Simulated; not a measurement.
# Pd5Be2Al, r2SCAN0: a self-consistent calculation at fixed positions

Program: an electronic-structure code (development build), plane waves with its own PAW datasets. The cell is a known structure type with other elements put in, at an estimated volume. It was generated, and needn't be a real material.

## Input

Lengths are in Å, energies in eV and positions fractional. Keys for the starting density, mixing and convergence are left out.

```yaml
crystal:
  lattice:
    - [0.0, 3.370917, 0.0]
    - [3.370917, 0.0, 0.0]
    - [1.685459, 1.685459, -8.135707]
  atoms:
    - { symbol: Pd, position: [0.0, 0.0, 0.0] }
    - { symbol: Be, position: [0.18277, 0.18277, 0.63446] }
    - { symbol: Be, position: [0.81723, 0.81723, 0.36554] }
    - { symbol: Pd, position: [0.58894, 0.08894, 0.82212] }
    - { symbol: Pd, position: [0.08894, 0.58894, 0.82212] }
    - { symbol: Pd, position: [0.41106, 0.91106, 0.17788] }
    - { symbol: Pd, position: [0.91106, 0.41106, 0.17788] }
    - { symbol: Al, position: [0.5, 0.5, 0.0] }
kpoints:
  mp_grid: { grid: [3, 3, 1], shift: [0, 0, 0] }
magnetization:
  spin_polarized: false
scf:
  occupations: { method: fermi_dirac }
hamiltonian:
  pseudopotentials: { kind: paw }
  xc: r2scan0
basis:
  ecutwfc: 500
```

## Result

The hybrid ran on the mesh above. Its free energy and density were then corrected to a 5×5×3 mesh, by adding the change that an r2SCAN run showed between the two meshes.

- Free energy: -35632.9982 eV per cell, -4454.1248 eV per atom (its zero depends on the PAW datasets)
- Valence electrons: 97
- k-points at the start of the run: 4
- Spin: not polarised

Electrons near each atom are the smooth valence density's integral over a sphere (radii in Å: Pd 1.40, Be 1.31, Al 1.40). The spheres may overlap, only waves up to 11 Å⁻¹ are summed, and the values aren't ionic charges.

| Atom | Electrons |
|---|---|
| Pd 1 | 20.14 |
| Be 2 | 1.97 |
| Be 3 | 1.97 |
| Pd 4 | 18.99 |
| Pd 5 | 18.99 |
| Pd 6 | 18.99 |
| Pd 7 | 18.99 |
| Al 8 | 5.29 |

Long-wave Fourier components of the smooth valence density, as its integral over the cell times exp(-iG·r), in electrons:

| h k l | d, Å | Re | Im |
|---|---|---|---|
| 0 0 1 | 8.136 | 46.6 | 0.00 |
| 0 0 2 | 4.068 | -19.7 | 0.00 |
| 0 1 0 | 3.301 | 12.3 | 0.00 |
| 1 0 0 | 3.301 | 12.3 | 0.00 |
| 0 1 1 | 3.301 | 12.3 | 0.00 |
| 1 0 1 | 3.301 | 12.3 | 0.00 |
| 0 1 -1 | 2.863 | 9.98 | 0.00 |
| 0 1 2 | 2.863 | 9.97 | 0.00 |
| 1 0 2 | 2.863 | 9.97 | 0.00 |
| 1 0 -1 | 2.863 | 9.98 | 0.00 |
| 0 0 3 | 2.712 | -29.9 | 0.00 |
| 1 -1 0 | 2.384 | -27.6 | 0.00 |
| 1 1 1 | 2.384 | -27.7 | 0.00 |
| 0 1 3 | 2.341 | 9.25 | 0.00 |

This state isn't known to be the ground state.
